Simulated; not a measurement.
# CH4, B3LYP: a self-consistent calculation at fixed positions

Program: an electronic-structure code (development build), plane waves with its own PAW datasets. The system is an isolated atom, molecule or cluster in a periodic box.

## Input

Lengths are in Å, energies in eV and positions fractional. Keys for the starting density, mixing and convergence are left out.

```yaml
crystal:
  lattice:
    - [9.876586, 0.0, 0.0]
    - [0.0, 9.95758, 0.0]
    - [0.0, 0.0, 9.951661]
  atoms:
    - { symbol: C, position: [0.472237417, 0.49083247, 0.515663785] }
    - { symbol: H, position: [0.44121569, 0.416743396, 0.583008712] }
    - { symbol: H, position: [0.579839022, 0.507342933, 0.532188498] }
    - { symbol: H, position: [0.453217787, 0.464846862, 0.416991288] }
    - { symbol: H, position: [0.420160978, 0.583256604, 0.537545062] }
kpoints:
  mp_grid: { grid: [1, 1, 1], shift: [0, 0, 0] }
magnetization:
  spin_polarized: false
scf:
  occupations: { method: methfessel_paxton, width: 0.0388 }
hamiltonian:
  pseudopotentials: { kind: paw }
  xc: b3lyp
basis:
  ecutwfc: 420
```

## Result

- Free energy: -317.6497 eV per cell, -63.5299 eV per atom (its zero depends on the PAW datasets)
- Valence electrons: 8
- k-points at the start of the run: 1
- Spin: not polarised

Electrons near each atom are the smooth valence density's integral over a sphere (radii in Å: C 1.06, H 0.66). The spheres may overlap, only waves up to 11 Å⁻¹ are summed, and the values aren't ionic charges.

| Atom | Electrons |
|---|---|
| C 1 | 4.73 |
| H 2 | 0.94 |
| H 3 | 0.88 |
| H 4 | 0.95 |
| H 5 | 0.89 |

Long-wave Fourier components of the smooth valence density, as its integral over the cell times exp(-iG·r), in electrons:

| h k l | d, Å | Re | Im |
|---|---|---|---|
| 0 1 0 | 9.958 | -7.38 | -0.38 |
| 0 0 1 | 9.952 | -7.35 | 0.79 |
| 1 0 0 | 9.877 | -7.26 | -1.28 |
| 0 1 1 | 7.039 | 6.82 | -0.38 |
| 0 1 -1 | 7.039 | 6.76 | 0.98 |
| 1 1 0 | 7.012 | 6.65 | 1.51 |
| 1 -1 0 | 7.012 | 6.77 | 0.74 |
| 1 0 1 | 7.010 | 6.79 | 0.46 |
| 1 0 -1 | 7.010 | 6.56 | 1.84 |
| 1 1 1 | 5.732 | -6.25 | -0.72 |
| 1 1 -1 | 5.732 | -6.02 | -1.91 |
| 1 -1 1 | 5.732 | -6.26 | -0.09 |
| 1 -1 -1 | 5.732 | -6.16 | -1.31 |
| 0 2 0 | 4.979 | 5.80 | 0.66 |

This state isn't known to be the ground state.
